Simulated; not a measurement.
# N2NaRb, a composed functional: a self-consistent calculation at fixed positions

Program: an electronic-structure code (development build), plane waves with its own PAW datasets. The cell is a known structure type with other elements put in, then strained and with its atoms displaced. It was generated, and needn't be a real material.

## Input

Lengths are in Å, energies in eV and positions fractional. Keys for the starting density, mixing and convergence are left out.

```yaml
crystal:
  lattice:
    - [1.775344, 3.002574, -0.076177]
    - [-1.678586, 2.94671, -0.099502]
    - [0.006043, -2.149619, 5.855326]
  atoms:
    - { symbol: "N", position: [0.244308, 0.224947, 0.712008] }
    - { symbol: "N", position: [0.736326, 0.746124, 0.249182] }
    - { symbol: Na, position: [0.444636, 0.579875, 0.522458] }
    - { symbol: Rb, position: [0.924262, 0.026985, 0.005667] }
kpoints:
  mp_grid: { grid: [6, 6, 3], shift: [0.0, 0.5, 0.5] }
magnetization:
  spin_polarized: false
scf:
  occupations: { method: fermi_dirac, width: 0.0227 }
  lower_state_search: "off"
hamiltonian:
  pseudopotentials: { kind: paw }
  xc: { exchange: r2scan, correlation: pbesol }
basis:
  ecutwfc: 500
```

## Result

- Free energy: -5537.9595 eV per cell, -1384.4899 eV per atom (its zero depends on the PAW datasets)
- Energy extrapolated to zero smearing: -5537.9550 eV per cell
- Valence electrons: 28
- k-points at the start of the run: 54
- Spin: not polarised

Electrons near each atom are the smooth valence density's integral over a sphere (radii in Å: N 1.02, Na 1.40, Rb 1.40). The spheres may overlap, only waves up to 11 Å⁻¹ are summed, and the values aren't ionic charges.

| Atom | Electrons |
|---|---|
| N 1 | 4.46 |
| N 2 | 4.45 |
| Na 3 | 8.69 |
| Rb 4 | 7.71 |

Long-wave Fourier components of the smooth valence density, as its integral over the cell times exp(-iG·r), in electrons:

| h k l | d, Å | Re | Im |
|---|---|---|---|
| 0 0 1 | 5.789 | -2.05 | 0.78 |
| 1 0 0 | 2.975 | -2.75 | -0.50 |
| 1 1 -1 | 2.956 | -2.29 | 1.43 |
| 0 0 2 | 2.894 | 4.07 | -3.65 |
| 0 1 0 | 2.882 | -1.45 | 2.61 |
| 1 0 -1 | 2.875 | 2.86 | 5.39 |
| 0 1 -1 | 2.823 | 3.52 | -2.63 |
| 1 1 0 | 2.761 | 3.77 | -0.82 |
| 1 1 -2 | 2.521 | 14.5 | 1.45 |
| 1 0 1 | 2.465 | 14.1 | 3.54 |
| 0 1 1 | 2.390 | 12.8 | -3.04 |
| 1 0 -2 | 2.302 | -1.28 | -2.38 |
| 0 1 -2 | 2.293 | -2.33 | 0.95 |
| 1 1 1 | 2.195 | -2.51 | 2.48 |

This state isn't known to be the ground state.
